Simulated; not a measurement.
# LaTa2O8K3, PBE: a self-consistent calculation at fixed positions

Program: an electronic-structure code (development build), plane waves with its own PAW datasets. The cell is disordered. It was generated, and needn't be a real material.

## Input

Lengths are in Å, energies in eV and positions fractional. Keys for the starting density, mixing and convergence are left out.

```yaml
crystal:
  lattice:
    - [6.690247, -1.144261, 0.650572]
    - [-1.230345, 7.401394, -0.659319]
    - [-0.894415, 0.312272, 5.158342]
  atoms:
    - { symbol: La, position: [0.282264, 0.22562, 0.154134] }
    - { symbol: Ta, position: [0.612675, 0.857873, 0.857561] }
    - { symbol: Ta, position: [0.171464, 0.653523, 0.656661] }
    - { symbol: O, position: [0.079392, 0.922519, 0.708935] }
    - { symbol: O, position: [0.041686, 0.821017, 0.045684] }
    - { symbol: O, position: [0.299926, 0.91205, 0.962416] }
    - { symbol: O, position: [0.396807, 0.547737, 0.935491] }
    - { symbol: O, position: [0.268301, 0.960946, 0.481447] }
    - { symbol: O, position: [0.512453, 0.712282, 0.337749] }
    - { symbol: O, position: [0.987177, 0.943794, 0.318536] }
    - { symbol: O, position: [0.587824, 0.104507, 0.107292] }
    - { symbol: K, position: [0.952003, 0.199478, 0.626248] }
    - { symbol: K, position: [0.932567, 0.467433, 0.135437] }
    - { symbol: K, position: [0.633801, 0.479052, 0.615303] }
kpoints:
  mp_grid: { grid: [3, 3, 4], shift: [0.0, 0.5, 0.5] }
magnetization:
  spin_polarized: false
scf:
  occupations: { method: fermi_dirac }
  lower_state_search: "off"
hamiltonian:
  pseudopotentials: { kind: paw }
  xc: pbe
basis:
  ecutwfc: 420
```

## Result

- Free energy: -35245.6382 eV per cell, -2517.5456 eV per atom (its zero depends on the PAW datasets)
- Energy extrapolated to zero smearing: -35245.4791 eV per cell
- Valence electrons: 112
- k-points at the start of the run: 18
- Spin: not polarised

Electrons near each atom are the smooth valence density's integral over a sphere (radii in Å: La 1.40, Ta 1.40, O 0.95, K 1.40). The spheres may overlap, only waves up to 11 Å⁻¹ are summed, and the values aren't ionic charges.

| Atom | Electrons |
|---|---|
| La 1 | 8.14 |
| Ta 2 | 10.60 |
| Ta 3 | 10.77 |
| O 4 | 5.40 |
| O 5 | 5.37 |
| O 6 | 5.44 |
| O 7 | 5.51 |
| O 8 | 5.40 |
| O 9 | 5.33 |
| O 10 | 5.38 |
| O 11 | 5.45 |
| K 12 | 7.98 |
| K 13 | 7.96 |
| K 14 | 7.94 |

Long-wave Fourier components of the smooth valence density, as its integral over the cell times exp(-iG·r), in electrons:

| h k l | d, Å | Re | Im |
|---|---|---|---|
| 0 1 0 | 7.098 | 10.0 | 17.3 |
| 1 0 0 | 6.403 | 2.82 | -14.3 |
| 1 -1 0 | 5.821 | -3.01 | -2.35 |
| 0 0 1 | 5.224 | 7.01 | 7.54 |
| 0 1 -1 | 4.268 | 14.1 | 4.18 |
| 1 0 -1 | 4.235 | -9.29 | -0.37 |
| 0 1 1 | 4.149 | -6.90 | -1.26 |
| 1 1 0 | 4.118 | 11.4 | -9.18 |
| 1 -1 -1 | 4.002 | 2.41 | 5.37 |
| 1 0 1 | 3.883 | -7.14 | -0.12 |
| 1 -1 1 | 3.783 | -11.5 | -2.71 |
| 1 -2 0 | 3.668 | 3.80 | -3.71 |
| 0 2 0 | 3.549 | 8.06 | 6.54 |
| 2 -1 0 | 3.372 | -13.2 | -10.2 |

This state isn't known to be the ground state.
